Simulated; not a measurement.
# Mg2Sn2Ni4, r2SCAN: a self-consistent calculation at fixed positions

Program: an electronic-structure code (development build), plane waves with its own PAW datasets. The cell is a slab in vacuum. It was generated, and needn't be a real material.

## Input

Lengths are in Å, energies in eV and positions fractional. Keys for the starting density, mixing and convergence are left out.

```yaml
crystal:
  lattice:
    - [4.339298, 0.0, 0.0]
    - [2.160018, 3.649832, 0.0]
    - [0.0, 0.0, 19.022603]
  atoms:
    - { symbol: Mg, position: [0.713599, 0.696509, 0.110613] }
    - { symbol: Mg, position: [0.01963, 0.94656, 0.302246] }
    - { symbol: Sn, position: [0.040761, 0.021731, 0.019029] }
    - { symbol: Sn, position: [0.368021, 0.331531, 0.210055] }
    - { symbol: Ni, position: [0.388494, 0.33267, 0.069541] }
    - { symbol: Ni, position: [0.672852, 0.659832, 0.251199] }
    - { symbol: Ni, position: [0.059188, 0.967547, 0.158117] }
    - { symbol: Ni, position: [0.34961, 0.327228, 0.342496] }
kpoints:
  mp_grid: { grid: [5, 5, 1], shift: [0.5, 0.5, 0.0] }
magnetization:
  spin_polarized: false
scf:
  occupations: { method: fermi_dirac }
  lower_state_search: "off"
hamiltonian:
  pseudopotentials: { kind: paw }
  xc: r2scan
basis:
  ecutwfc: 500
```

## Result

- Free energy: -39309.3060 eV per cell, -4913.6633 eV per atom (its zero depends on the PAW datasets)
- Energy extrapolated to zero smearing: -39309.2201 eV per cell
- Valence electrons: 120
- k-points at the start of the run: 13
- Spin: not polarised

Electrons near each atom are the smooth valence density's integral over a sphere (radii in Å: Mg 1.40, Sn 1.40, Ni 1.38). The spheres may overlap, only waves up to 11 Å⁻¹ are summed, and the values aren't ionic charges.

| Atom | Electrons |
|---|---|
| Mg 1 | 9.30 |
| Mg 2 | 9.20 |
| Sn 3 | 12.27 |
| Sn 4 | 12.59 |
| Ni 5 | 17.69 |
| Ni 6 | 17.70 |
| Ni 7 | 17.75 |
| Ni 8 | 17.38 |

Long-wave Fourier components of the smooth valence density, as its integral over the cell times exp(-iG·r), in electrons:

| h k l | d, Å | Re | Im |
|---|---|---|---|
| 0 0 1 | 19.023 | 37.5 | -86.0 |
| 0 0 2 | 9.511 | -24.8 | -26.0 |
| 0 0 3 | 6.341 | 10.8 | -3.22 |
| 0 0 4 | 4.756 | 1.37 | -23.1 |
| 0 0 5 | 3.804 | -7.10 | -3.48 |
| 1 0 0 | 3.734 | -4.52 | -16.8 |
| 1 1 0 | 3.726 | 4.86 | 15.5 |
| 1 0 1 | 3.664 | -2.85 | 3.16 |
| 1 0 -1 | 3.664 | 14.3 | -9.64 |
| 1 1 1 | 3.656 | 19.2 | 0.32 |
| 1 1 -1 | 3.656 | 0.22 | -0.87 |
| 0 1 0 | 3.650 | 1.70 | -10.1 |
| 0 1 1 | 3.584 | 6.58 | 1.24 |
| 0 1 -1 | 3.584 | 11.2 | -4.34 |

This state isn't known to be the ground state.
